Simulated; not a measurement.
# HoAl, r2SCAN: a self-consistent calculation at fixed positions

Program: an electronic-structure code (development build), plane waves with its own PAW datasets. The cell is a known structure type with other elements put in, at an estimated volume. It was generated, and needn't be a real material.

## Input

Lengths are in Å, energies in eV and positions fractional. Keys for the starting density, mixing and convergence are left out.

```yaml
crystal:
  lattice:
    - [0.0, 2.52775, 2.52775]
    - [2.52775, 0.0, 2.52775]
    - [2.52775, 2.52775, 0.0]
  atoms:
    - { symbol: Ho, position: [0.0, 0.0, 0.0] }
    - { symbol: Al, position: [0.5, 0.5, 0.5] }
kpoints:
  mp_grid: { grid: [6, 6, 6], shift: [0.0, 0.0, 0.0] }
magnetization:
  spin_polarized: false
scf:
  occupations: { method: methfessel_paxton, width: 0.1793 }
hamiltonian:
  pseudopotentials: { kind: paw }
  xc: r2scan
basis:
  ecutwfc: 500
```

## Result

- Free energy: -11865.0453 eV per cell, -5932.5226 eV per atom (its zero depends on the PAW datasets)
- Energy extrapolated to zero smearing: -11865.0354 eV per cell
- Valence electrons: 24
- k-points at the start of the run: 112 (the crystal's symmetry wasn't imposed)
- Spin: not polarised

Electrons near each atom are the smooth valence density's integral over a sphere (radii in Å: Ho 1.40, Al 1.40). The spheres may overlap, only waves up to 11 Å⁻¹ are summed, and the values aren't ionic charges.

| Atom | Electrons |
|---|---|
| Ho 1 | 19.55 |
| Al 2 | 2.75 |

Long-wave Fourier components of the smooth valence density, as its integral over the cell times exp(-iG·r), in electrons:

| h k l | d, Å | Re | Im |
|---|---|---|---|
| 0 0 1 | 2.919 | 12.8 | 0.00 |
| 0 1 0 | 2.919 | 12.8 | 0.00 |
| 1 0 0 | 2.919 | 12.8 | 0.00 |
| 1 1 1 | 2.919 | 12.8 | 0.00 |
| 0 1 1 | 2.528 | 11.9 | 0.00 |
| 1 0 1 | 2.528 | 11.9 | 0.00 |
| 1 1 0 | 2.528 | 11.9 | 0.00 |
| 0 1 -1 | 1.787 | 7.90 | 0.00 |
| 1 0 -1 | 1.787 | 7.90 | 0.00 |
| 1 1 2 | 1.787 | 7.88 | 0.00 |
| 1 2 1 | 1.787 | 7.88 | 0.00 |
| 1 -1 0 | 1.787 | 7.90 | 0.00 |
| 2 1 1 | 1.787 | 7.88 | 0.00 |
| 0 1 2 | 1.524 | 6.29 | 0.00 |

This state isn't known to be the ground state.
